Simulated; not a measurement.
# Er2FeC6N6, r2SCAN: a self-consistent calculation at fixed positions

Program: an electronic-structure code (development build), plane waves with its own PAW datasets. The cell is a known structure type with other elements put in, at an estimated volume. It was generated, and needn't be a real material.

## Input

Lengths are in Å, energies in eV and positions fractional. Keys for the starting density, mixing and convergence are left out.

```yaml
crystal:
  lattice:
    - [0.0, 5.310215, 5.310215]
    - [5.310215, 0.0, 5.310215]
    - [5.310215, 5.310215, 0.0]
  atoms:
    - { symbol: Er, position: [0.5, 0.5, 0.5] }
    - { symbol: Er, position: [0.25, 0.25, 0.25] }
    - { symbol: Fe, position: [0.0, 0.0, 0.0] }
    - { symbol: C, position: [0.81, 0.19, 0.19] }
    - { symbol: C, position: [0.81, 0.19, 0.81] }
    - { symbol: C, position: [0.19, 0.81, 0.81] }
    - { symbol: C, position: [0.19, 0.81, 0.19] }
    - { symbol: C, position: [0.81, 0.81, 0.19] }
    - { symbol: C, position: [0.19, 0.19, 0.81] }
    - { symbol: "N", position: [0.69, 0.31, 0.31] }
    - { symbol: "N", position: [0.69, 0.31, 0.69] }
    - { symbol: "N", position: [0.31, 0.69, 0.69] }
    - { symbol: "N", position: [0.31, 0.69, 0.31] }
    - { symbol: "N", position: [0.69, 0.69, 0.31] }
    - { symbol: "N", position: [0.31, 0.31, 0.69] }
kpoints:
  mp_grid: { grid: [3, 3, 3], shift: [0.0, 0.0, 0.0] }
magnetization:
  spin_polarized: false
scf:
  occupations: { method: fermi_dirac, width: 0.0219 }
  lower_state_search: standard
hamiltonian:
  pseudopotentials: { kind: paw }
  xc: r2scan
basis:
  ecutwfc: 500
```

## Result

- Free energy: -32491.5114 eV per cell, -2166.1008 eV per atom (its zero depends on the PAW datasets)
- Energy extrapolated to zero smearing: -32491.4434 eV per cell
- Valence electrons: 114
- k-points at the start of the run: 14 (the crystal's symmetry wasn't imposed)
- Spin: not polarised

Electrons near each atom are the smooth valence density's integral over a sphere (radii in Å: Er 1.40, Fe 1.40, C 1.06, N 1.02). The spheres may overlap, only waves up to 11 Å⁻¹ are summed, and the values aren't ionic charges.

| Atom | Electrons |
|---|---|
| Er 1 | 21.24 |
| Er 2 | 19.83 |
| Fe 3 | 16.55 |
| C 4 | 4.15 |
| C 5 | 4.15 |
| C 6 | 4.15 |
| C 7 | 4.15 |
| C 8 | 4.15 |
| C 9 | 4.15 |
| N 10 | 5.23 |
| N 11 | 5.23 |
| N 12 | 5.23 |
| N 13 | 5.23 |
| N 14 | 5.23 |
| N 15 | 5.23 |

Long-wave Fourier components of the smooth valence density, as its integral over the cell times exp(-iG·r), in electrons:

| h k l | d, Å | Re | Im |
|---|---|---|---|
| 0 0 1 | 6.132 | -7.39 | -19.0 |
| 0 1 0 | 6.132 | -7.39 | -19.0 |
| 1 0 0 | 6.132 | -7.39 | -19.0 |
| 1 1 1 | 6.132 | -7.39 | 19.0 |
| 0 1 1 | 5.310 | 34.3 | 0.00 |
| 1 0 1 | 5.310 | 34.3 | 0.00 |
| 1 1 0 | 5.310 | 34.3 | 0.00 |
| 0 1 -1 | 3.755 | 39.7 | 0.00 |
| 1 0 -1 | 3.755 | 39.7 | 0.00 |
| 1 1 2 | 3.755 | 39.7 | 0.00 |
| 1 -1 0 | 3.755 | 39.7 | 0.00 |
| 1 2 1 | 3.755 | 39.7 | 0.00 |
| 2 1 1 | 3.755 | 39.7 | 0.00 |
| 0 1 2 | 3.202 | -2.86 | 15.3 |

This state isn't known to be the ground state.
